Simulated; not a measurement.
# Sc2Zn6Si4, revPBE: a self-consistent calculation at fixed positions

Program: an electronic-structure code (development build), plane waves with its own PAW datasets. The cell is a known structure type with other elements put in, at an estimated volume. It was generated, and needn't be a real material.

## Input

Lengths are in Å, energies in eV and positions fractional. Keys for the starting density, mixing and convergence are left out.

```yaml
crystal:
  lattice:
    - [0.0, 0.0, 5.35579]
    - [3.434158, -4.654838, 2.677895]
    - [3.434158, 4.654838, -2.677895]
  atoms:
    - { symbol: Sc, position: [0.9701, 0.75, 0.25] }
    - { symbol: Sc, position: [0.0299, 0.25, 0.75] }
    - { symbol: Zn, position: [0.0, 0.2817, 0.2817] }
    - { symbol: Zn, position: [0.5, 0.2183, 0.2183] }
    - { symbol: Zn, position: [0.0, 0.7183, 0.7183] }
    - { symbol: Zn, position: [0.5, 0.7817, 0.7817] }
    - { symbol: Zn, position: [0.5, 0.0, 0.5] }
    - { symbol: Zn, position: [0.5, 0.5, 0.0] }
    - { symbol: Si, position: [0.2705, 0.9251, 0.0749] }
    - { symbol: Si, position: [0.6207, 0.5749, 0.4251] }
    - { symbol: Si, position: [0.7295, 0.0749, 0.9251] }
    - { symbol: Si, position: [0.3793, 0.4251, 0.5749] }
kpoints:
  mp_grid: { grid: [4, 3, 3], shift: [0.5, 0.5, 0.5] }
magnetization:
  spin_polarized: false
scf:
  occupations: { method: fermi_dirac }
  lower_state_search: "off"
hamiltonian:
  pseudopotentials: { kind: paw }
  xc: revpbe
basis:
  ecutwfc: 420
```

## Result

- Free energy: -26763.2158 eV per cell, -2230.2680 eV per atom (its zero depends on the PAW datasets)
- Energy extrapolated to zero smearing: -26763.1180 eV per cell
- Valence electrons: 110
- k-points at the start of the run: 12
- Spin: not polarised

Electrons near each atom are the smooth valence density's integral over a sphere (radii in Å: Sc 1.40, Zn 1.40, Si 1.40). The spheres may overlap, only waves up to 11 Å⁻¹ are summed, and the values aren't ionic charges.

| Atom | Electrons |
|---|---|
| Sc 1 | 9.50 |
| Sc 2 | 9.50 |
| Zn 3 | 12.02 |
| Zn 4 | 12.01 |
| Zn 5 | 12.02 |
| Zn 6 | 12.01 |
| Zn 7 | 11.82 |
| Zn 8 | 11.82 |
| Si 9 | 3.91 |
| Si 10 | 3.91 |
| Si 11 | 3.91 |
| Si 12 | 3.91 |

Long-wave Fourier components of the smooth valence density, as its integral over the cell times exp(-iG·r), in electrons:

| h k l | d, Å | Re | Im |
|---|---|---|---|
| 0 1 -1 | 4.655 | 9.10 | 0.00 |
| 1 0 0 | 4.642 | -7.83 | 0.00 |
| 1 1 -1 | 4.642 | 7.84 | 0.00 |
| 1 0 -1 | 4.223 | -7.94 | 0.00 |
| 1 1 0 | 4.223 | -7.94 | 0.00 |
| 0 1 1 | 3.434 | -31.3 | 0.00 |
| 1 0 1 | 3.128 | -3.42 | 0.00 |
| 1 1 -2 | 3.128 | -3.42 | 0.00 |
| 1 2 -1 | 3.128 | -3.42 | 0.00 |
| 1 -1 0 | 3.128 | -3.42 | 0.00 |
| 0 0 2 | 2.764 | -23.2 | 0.00 |
| 0 2 0 | 2.764 | -23.2 | 0.00 |
| 1 0 -2 | 2.761 | -26.1 | 0.00 |
| 1 1 1 | 2.761 | 26.1 | 0.00 |

This state isn't known to be the ground state.
